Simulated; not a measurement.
# Ga4ErV2, PBE: a self-consistent calculation at fixed positions

Program: an electronic-structure code (development build), plane waves with its own PAW datasets. The cell is strained, with displaced atoms. It was generated, and needn't be a real material.

## Input

Lengths are in Å, energies in eV and positions fractional. Keys for the starting density, mixing and convergence are left out.

```yaml
crystal:
  lattice:
    - [0.059285, -0.041753, 5.284355]
    - [3.39924, -3.367055, 2.7057]
    - [3.288107, 3.315206, -2.631155]
  atoms:
    - { symbol: Ga, position: [0.367592, 0.98335, 0.705232] }
    - { symbol: Ga, position: [0.332504, 0.425107, 0.043909] }
    - { symbol: Ga, position: [0.722216, 0.00391, 0.424329] }
    - { symbol: Ga, position: [0.695972, 0.637746, 0.067284] }
    - { symbol: Er, position: [0.992065, 0.027875, 0.065385] }
    - { symbol: V, position: [0.77142, 0.493417, 0.468275] }
    - { symbol: V, position: [0.248144, 0.488511, 0.501201] }
kpoints:
  mp_grid: { grid: [5, 4, 4], shift: [0.0, 0.5, 0.5] }
magnetization:
  spin_polarized: false
scf:
  occupations: { method: fermi_dirac }
  lower_state_search: "off"
hamiltonian:
  pseudopotentials: { kind: paw }
  xc: pbe
basis:
  ecutwfc: 420
```

## Result

- Free energy: -33043.9401 eV per cell, -4720.5629 eV per atom (its zero depends on the PAW datasets)
- Energy extrapolated to zero smearing: -33043.5941 eV per cell
- Valence electrons: 100
- k-points at the start of the run: 40
- Spin: not polarised

Electrons near each atom are the smooth valence density's integral over a sphere (radii in Å: Ga 1.40, Er 1.40, V 1.40). The spheres may overlap, only waves up to 11 Å⁻¹ are summed, and the values aren't ionic charges.

| Atom | Electrons |
|---|---|
| Ga 1 | 12.17 |
| Ga 2 | 12.32 |
| Ga 3 | 12.27 |
| Ga 4 | 12.59 |
| Er 5 | 20.08 |
| V 6 | 12.35 |
| V 7 | 12.18 |

Long-wave Fourier components of the smooth valence density, as its integral over the cell times exp(-iG·r), in electrons:

| h k l | d, Å | Re | Im |
|---|---|---|---|
| 0 1 0 | 4.747 | 1.49 | -0.11 |
| 0 0 1 | 4.675 | 3.23 | -11.3 |
| 1 1 0 | 4.190 | 2.75 | 1.20 |
| 1 1 -1 | 4.166 | 7.26 | 2.67 |
| 1 0 0 | 4.103 | 1.11 | 4.16 |
| 1 0 -1 | 4.101 | -6.51 | 4.55 |
| 0 1 1 | 3.343 | 6.22 | 6.36 |
| 0 1 -1 | 3.320 | 7.01 | -4.41 |
| 1 2 0 | 2.642 | 20.7 | -8.95 |
| 2 1 -1 | 2.641 | 31.5 | 4.32 |
| 1 2 -1 | 2.630 | 13.6 | -1.90 |
| 1 1 1 | 2.602 | 19.6 | -13.4 |
| 1 1 -2 | 2.584 | 18.0 | 17.5 |
| 1 -1 -1 | 2.582 | 20.7 | 13.6 |

This state isn't known to be the ground state.
